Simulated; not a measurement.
# Os2Sb4, r2SCAN with spin-orbit coupling: a self-consistent calculation at fixed positions

Program: an electronic-structure code (development build), plane waves with its own PAW datasets. The cell is a known structure type with other elements put in, at an estimated volume. It was generated, and needn't be a real material.

## Input

Lengths are in Å, energies in eV and positions fractional. Keys for the starting density, mixing and convergence are left out.

```yaml
crystal:
  lattice:
    - [5.826595, 0.0, 0.0]
    - [0.0, 6.741497, 0.0]
    - [0.0, 0.0, 3.333285]
  atoms:
    - { symbol: Os, position: [0.0, 0.0, 0.0] }
    - { symbol: Os, position: [0.5, 0.5, 0.5] }
    - { symbol: Sb, position: [0.1634, 0.3723, 0.0] }
    - { symbol: Sb, position: [0.8366, 0.6277, 0.0] }
    - { symbol: Sb, position: [0.6634, 0.1277, 0.5] }
    - { symbol: Sb, position: [0.3366, 0.8723, 0.5] }
kpoints:
  mp_grid: { grid: [3, 3, 5], shift: [0.0, 0.5, 0.5] }
magnetization:
  noncollinear: true
  spin_orbit: true
scf:
  occupations: { method: cold, width: 0.042 }
hamiltonian:
  pseudopotentials: { kind: paw_fr }
  xc: r2scan
basis:
  ecutwfc: 500
```

## Result

- Free energy: -48698.6106 eV per cell, -8116.4351 eV per atom (its zero depends on the PAW datasets)
- Energy extrapolated to zero smearing: -48698.6106 eV per cell
- Valence electrons: 92
- k-points at the start of the run: 12
- Spin: spinor wavefunctions, with every site's spin moment under 0.01 μB

Electrons near each atom are the smooth valence density's integral over a sphere (radii in Å: Os 1.40, Sb 1.40). The spheres may overlap, only waves up to 11 Å⁻¹ are summed, and the values aren't ionic charges.

| Atom | Electrons |
|---|---|
| Os 1 | 14.86 |
| Os 2 | 14.86 |
| Sb 3 | 13.32 |
| Sb 4 | 13.32 |
| Sb 5 | 13.32 |
| Sb 6 | 13.32 |

Long-wave Fourier components of the smooth valence density, as its integral over the cell times exp(-iG·r), in electrons:

| h k l | d, Å | Re | Im |
|---|---|---|---|
| 1 1 0 | 4.408 | 8.07 | 0.00 |
| 1 -1 0 | 4.408 | 8.07 | 0.00 |
| 0 2 0 | 3.371 | 18.9 | 0.00 |
| 0 1 1 | 2.988 | -6.39 | 0.00 |
| 0 1 -1 | 2.988 | -6.39 | 0.00 |
| 1 2 0 | 2.918 | 29.4 | 0.00 |
| 1 -2 0 | 2.918 | -29.4 | 0.00 |
| 2 0 0 | 2.913 | 1.47 | 0.00 |
| 1 0 1 | 2.893 | 35.6 | 0.00 |
| 1 0 -1 | 2.893 | 35.6 | 0.00 |
| 2 1 0 | 2.674 | -20.4 | 0.00 |
| 2 -1 0 | 2.674 | 20.4 | 0.00 |
| 1 1 1 | 2.659 | -19.6 | 0.00 |
| 1 1 -1 | 2.659 | -19.6 | 0.00 |

This state isn't known to be the ground state.
